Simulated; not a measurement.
# SnSe, PBEsol with spin-orbit coupling: a self-consistent calculation at fixed positions

Program: an electronic-structure code (development build), plane waves with its own PAW datasets. The cell is a crystal's, with a point defect. It was generated, and needn't be a real material.

## Input

Lengths are in Å, energies in eV and positions fractional. Keys for the starting density, mixing and convergence are left out.

```yaml
crystal:
  lattice:
    - [1.948443, 3.323972, 0.015866]
    - [-1.916861, 3.305738, -0.041014]
    - [0.091582, -0.023377, 6.42204]
  atoms:
    - { symbol: Sn, position: [0.908463, 0.062229, 0.975453] }
    - { symbol: Se, position: [0.299697, 0.387624, 0.206558] }
kpoints:
  mp_grid: { grid: [5, 5, 3], shift: [0.0, 0.0, 0.5] }
magnetization:
  noncollinear: true
  spin_orbit: true
scf:
  occupations: { method: fermi_dirac, width: 0.0118 }
hamiltonian:
  pseudopotentials: { kind: paw_fr }
  xc: pbesol
basis:
  ecutwfc: 420
```

## Result

- Free energy: -11376.5856 eV per cell, -5688.2928 eV per atom (its zero depends on the PAW datasets)
- Energy extrapolated to zero smearing: -11376.5856 eV per cell
- Valence electrons: 30
- k-points at the start of the run: 38
- Spin: spinor wavefunctions, with every site's spin moment under 0.01 μB

Electrons near each atom are the smooth valence density's integral over a sphere (radii in Å: Sn 1.40, Se 1.40). The spheres may overlap, only waves up to 11 Å⁻¹ are summed, and the values aren't ionic charges.

| Atom | Electrons |
|---|---|
| Sn 1 | 12.22 |
| Se 2 | 15.04 |

Long-wave Fourier components of the smooth valence density, as its integral over the cell times exp(-iG·r), in electrons:

| h k l | d, Å | Re | Im |
|---|---|---|---|
| 0 0 1 | 6.420 | 15.8 | -12.1 |
| 1 0 0 | 3.352 | 3.91 | -6.31 |
| 0 1 0 | 3.324 | -0.63 | -10.9 |
| 1 1 0 | 3.315 | 4.25 | 12.3 |
| 0 0 2 | 3.210 | -1.52 | -3.29 |
| 1 0 1 | 2.998 | -4.83 | 5.85 |
| 0 1 -1 | 2.987 | 11.4 | -14.1 |
| 1 1 -1 | 2.954 | -2.66 | -1.08 |
| 1 0 -1 | 2.946 | 16.3 | -2.81 |
| 1 1 1 | 2.936 | 16.0 | 9.39 |
| 0 1 1 | 2.918 | -1.15 | 4.12 |
| 1 0 2 | 2.344 | 1.89 | 13.7 |
| 0 1 -2 | 2.343 | 13.7 | -2.77 |
| 1 1 -2 | 2.315 | 4.82 | -9.62 |

This state isn't known to be the ground state.
